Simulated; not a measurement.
# Cs2Sm2Zn2Te6, a composed functional: a self-consistent calculation at fixed positions

Program: an electronic-structure code (development build), plane waves with its own PAW datasets. The cell matches entry 4312031 of the Crystallography Open Database, at 0.969 times its volume per atom.

## Input

Lengths are in Å, energies in eV and positions fractional. Keys for the starting density, mixing and convergence are left out.

```yaml
crystal:
  lattice:
    - [2.19489863, 8.25362622, 0.0]
    - [2.19489863, -8.25362622, 0.0]
    - [0.0, 0.0, -11.64768512]
  atoms:
    - { symbol: Cs, position: [0.74339, 0.25661, 0.75] }
    - { symbol: Cs, position: [0.25661, 0.74339, 0.25] }
    - { symbol: Sm, position: [0.0, 0.0, 0.0] }
    - { symbol: Sm, position: [0.0, 0.0, 0.5] }
    - { symbol: Zn, position: [0.46023, 0.53977, 0.75] }
    - { symbol: Zn, position: [0.53977, 0.46023, 0.25] }
    - { symbol: Te, position: [0.3756, 0.6244, 0.94006] }
    - { symbol: Te, position: [0.6244, 0.3756, 0.44006] }
    - { symbol: Te, position: [0.6244, 0.3756, 0.05994] }
    - { symbol: Te, position: [0.3756, 0.6244, 0.55994] }
    - { symbol: Te, position: [0.05897, 0.94103, 0.75] }
    - { symbol: Te, position: [0.94103, 0.05897, 0.25] }
kpoints:
  mp_grid: { grid: [4, 4, 2], shift: [0.5, 0.5, 0.5] }
magnetization:
  spin_polarized: false
scf:
  occupations: { method: methfessel_paxton, width: 0.1058 }
hamiltonian:
  pseudopotentials: { kind: paw }
  xc: { exchange: r2scan, correlation: pbe }
basis:
  ecutwfc: 500
```

## Result

- Free energy: -76507.4246 eV per cell, -6375.6187 eV per atom (its zero depends on the PAW datasets)
- Energy extrapolated to zero smearing: -76507.4278 eV per cell
- Valence electrons: 170
- k-points at the start of the run: 6
- Spin: not polarised

Electrons near each atom are the smooth valence density's integral over a sphere (radii in Å: Cs 1.40, Sm 1.40, Zn 1.40, Te 1.40). The spheres may overlap, only waves up to 11 Å⁻¹ are summed, and the values aren't ionic charges.

| Atom | Electrons |
|---|---|
| Cs 1 | 6.70 |
| Cs 2 | 6.70 |
| Sm 3 | 13.65 |
| Sm 4 | 13.65 |
| Zn 5 | 11.23 |
| Zn 6 | 11.23 |
| Te 7 | 14.22 |
| Te 8 | 14.22 |
| Te 9 | 14.22 |
| Te 10 | 14.22 |
| Te 11 | 14.24 |
| Te 12 | 14.24 |

Long-wave Fourier components of the smooth valence density, as its integral over the cell times exp(-iG·r), in electrons:

| h k l | d, Å | Re | Im |
|---|---|---|---|
| 1 -1 0 | 8.254 | 55.8 | 0.00 |
| 1 -1 1 | 6.734 | -11.2 | 0.00 |
| 1 -1 -1 | 6.734 | 11.2 | 0.00 |
| 0 0 2 | 5.824 | 4.67 | 0.00 |
| 1 -1 2 | 4.758 | -1.30 | 0.00 |
| 1 -1 -2 | 4.758 | -1.30 | 0.00 |
| 0 1 0 | 4.242 | -8.68 | 0.00 |
| 1 0 0 | 4.242 | -8.68 | 0.00 |
| 2 -2 0 | 4.127 | -3.30 | 0.00 |
| 0 1 1 | 3.986 | -16.0 | 0.00 |
| 0 1 -1 | 3.986 | 16.0 | 0.00 |
| 1 0 1 | 3.986 | 16.0 | 0.00 |
| 1 0 -1 | 3.986 | -16.0 | 0.00 |
| 2 -2 1 | 3.890 | 5.18 | 0.00 |

This state isn't known to be the ground state.
